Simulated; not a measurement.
# Sb9Rb3, PBE: a self-consistent calculation at fixed positions

Program: an electronic-structure code (development build), plane waves with its own PAW datasets. The cell is a known structure type with other elements put in, at an estimated volume. It was generated, and needn't be a real material.

## Input

Lengths are in Å, energies in eV and positions fractional. Keys for the starting density, mixing and convergence are left out.

```yaml
crystal:
  lattice:
    - [0.0, 7.054477, 0.0]
    - [7.054477, 0.0, 0.0]
    - [3.527239, 3.527239, -8.314687]
  atoms:
    - { symbol: Sb, position: [0.3931, 0.6985, 0.2138] }
    - { symbol: Sb, position: [0.3015, 0.6069, 0.7862] }
    - { symbol: Sb, position: [0.3931, 0.0877, 0.2138] }
    - { symbol: Sb, position: [0.9123, 0.6069, 0.7862] }
    - { symbol: Sb, position: [0.2217, 0.428, 0.5566] }
    - { symbol: Sb, position: [0.572, 0.7783, 0.4434] }
    - { symbol: Sb, position: [0.2217, 0.0154, 0.5566] }
    - { symbol: Sb, position: [0.9846, 0.7783, 0.4434] }
    - { symbol: Rb, position: [0.8725, 0.3725, 0.255] }
    - { symbol: Rb, position: [0.6275, 0.1275, 0.745] }
    - { symbol: Rb, position: [0.0, 0.0, 0.0] }
    - { symbol: Sb, position: [0.5, 0.5, 0.0] }
kpoints:
  mp_grid: { grid: [3, 3, 2], shift: [0.0, 0.0, 0.5] }
magnetization:
  spin_polarized: false
scf:
  occupations: { method: gaussian, width: 0.0316 }
  lower_state_search: "off"
hamiltonian:
  pseudopotentials: { kind: paw }
  xc: pbe
basis:
  ecutwfc: 420
```

## Result

- Free energy: -68160.1523 eV per cell, -5680.0127 eV per atom (its zero depends on the PAW datasets)
- Energy extrapolated to zero smearing: -68160.1516 eV per cell
- Valence electrons: 162
- k-points at the start of the run: 6
- Spin: not polarised

Electrons near each atom are the smooth valence density's integral over a sphere (radii in Å: Sb 1.40, Rb 1.40). The spheres may overlap, only waves up to 11 Å⁻¹ are summed, and the values aren't ionic charges.

| Atom | Electrons |
|---|---|
| Sb 1 | 13.17 |
| Sb 2 | 13.17 |
| Sb 3 | 13.17 |
| Sb 4 | 13.17 |
| Sb 5 | 13.10 |
| Sb 6 | 13.10 |
| Sb 7 | 13.10 |
| Sb 8 | 13.10 |
| Rb 9 | 7.45 |
| Rb 10 | 7.45 |
| Rb 11 | 7.45 |
| Sb 12 | 13.20 |

Long-wave Fourier components of the smooth valence density, as its integral over the cell times exp(-iG·r), in electrons:

| h k l | d, Å | Re | Im |
|---|---|---|---|
| 0 0 1 | 8.315 | -18.2 | 0.00 |
| 0 1 0 | 6.494 | -13.5 | 30.3 |
| 1 0 0 | 6.494 | -13.5 | -30.3 |
| 1 0 1 | 6.494 | -13.5 | 30.3 |
| 0 1 1 | 6.494 | -13.5 | -30.3 |
| 1 -1 0 | 4.988 | 2.33 | 0.01 |
| 1 1 1 | 4.988 | 2.33 | 0.00 |
| 0 1 -1 | 4.359 | -13.7 | 5.37 |
| 1 0 2 | 4.359 | -13.7 | 5.37 |
| 0 1 2 | 4.359 | -13.7 | -5.37 |
| 1 0 -1 | 4.359 | -13.7 | -5.37 |
| 1 1 0 | 4.277 | 2.43 | 0.00 |
| 1 1 2 | 4.277 | 2.43 | 0.00 |
| 1 -1 1 | 4.277 | 2.40 | 0.01 |

This state isn't known to be the ground state.
